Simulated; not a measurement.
# Ru2Li2S2O8, r2SCAN: a self-consistent calculation at fixed positions

Program: an electronic-structure code (development build), plane waves with its own PAW datasets. The cell is a known structure type with other elements put in, at an estimated volume. It was generated, and needn't be a real material.

## Input

Lengths are in Å, energies in eV and positions fractional. Keys for the starting density, mixing and convergence are left out.

```yaml
crystal:
  lattice:
    - [2.35381747, 4.07692741, 0.0]
    - [-2.35381747, 4.07692741, 0.0]
    - [0.0, 0.0, 7.82524329]
  atoms:
    - { symbol: Ru, position: [0.0, 0.0, 0.0] }
    - { symbol: Ru, position: [0.0, 0.0, 0.5] }
    - { symbol: Li, position: [0.33333, 0.33334, 0.311] }
    - { symbol: Li, position: [0.66667, 0.66666, 0.811] }
    - { symbol: S, position: [0.33333, 0.33334, 0.70785] }
    - { symbol: S, position: [0.66667, 0.66666, 0.20785] }
    - { symbol: O, position: [0.33333, 0.33334, 0.5411] }
    - { symbol: O, position: [0.66667, 0.66666, 0.0411] }
    - { symbol: O, position: [0.3589, 0.0622, 0.7615] }
    - { symbol: O, position: [0.9378, 0.4211, 0.2615] }
    - { symbol: O, position: [0.5789, 0.3589, 0.7615] }
    - { symbol: O, position: [0.6411, 0.9378, 0.2615] }
    - { symbol: O, position: [0.0622, 0.5789, 0.7615] }
    - { symbol: O, position: [0.4211, 0.6411, 0.2615] }
kpoints:
  mp_grid: { grid: [5, 5, 3], shift: [0.0, 0.0, 0.0] }
magnetization:
  spin_polarized: false
scf:
  occupations: { method: fermi_dirac, width: 0.0121 }
  lower_state_search: "off"
hamiltonian:
  pseudopotentials: { kind: paw }
  xc: r2scan
basis:
  ecutwfc: 500
```

## Result

- Free energy: -18528.6554 eV per cell, -1323.4754 eV per atom (its zero depends on the PAW datasets)
- Energy extrapolated to zero smearing: -18528.6422 eV per cell
- Valence electrons: 98
- k-points at the start of the run: 10
- Spin: not polarised

Electrons near each atom are the smooth valence density's integral over a sphere (radii in Å: Ru 1.40, Li 1.40, S 1.32, O 0.95). The spheres may overlap, only waves up to 11 Å⁻¹ are summed, and the values aren't ionic charges.

| Atom | Electrons |
|---|---|
| Ru 1 | 14.51 |
| Ru 2 | 14.51 |
| Li 3 | 5.43 |
| Li 4 | 5.43 |
| S 5 | 14.60 |
| S 6 | 14.60 |
| O 7 | 6.33 |
| O 8 | 6.33 |
| O 9 | 6.36 |
| O 10 | 6.36 |
| O 11 | 6.36 |
| O 12 | 6.36 |
| O 13 | 6.36 |
| O 14 | 6.36 |

Long-wave Fourier components of the smooth valence density, as its integral over the cell times exp(-iG·r), in electrons:

| h k l | d, Å | Re | Im |
|---|---|---|---|
| 1 1 0 | 4.077 | 6.89 | 0.00 |
| 0 1 0 | 4.077 | 6.89 | 0.00 |
| 1 0 0 | 4.077 | 6.89 | 0.00 |
| 0 0 2 | 3.913 | -6.96 | -0.90 |
| 0 1 1 | 3.616 | 10.6 | 10.6 |
| 0 1 -1 | 3.616 | -10.6 | 10.6 |
| 1 0 1 | 3.616 | 10.6 | 10.6 |
| 1 0 -1 | 3.616 | -10.6 | 10.6 |
| 1 1 1 | 3.616 | -10.6 | -10.6 |
| 1 1 -1 | 3.616 | 10.6 | -10.6 |
| 0 1 2 | 2.823 | 22.7 | 1.18 |
| 0 1 -2 | 2.823 | 22.7 | -1.18 |
| 1 0 2 | 2.823 | 22.7 | 1.18 |
| 1 0 -2 | 2.823 | 22.7 | -1.18 |

This state isn't known to be the ground state.
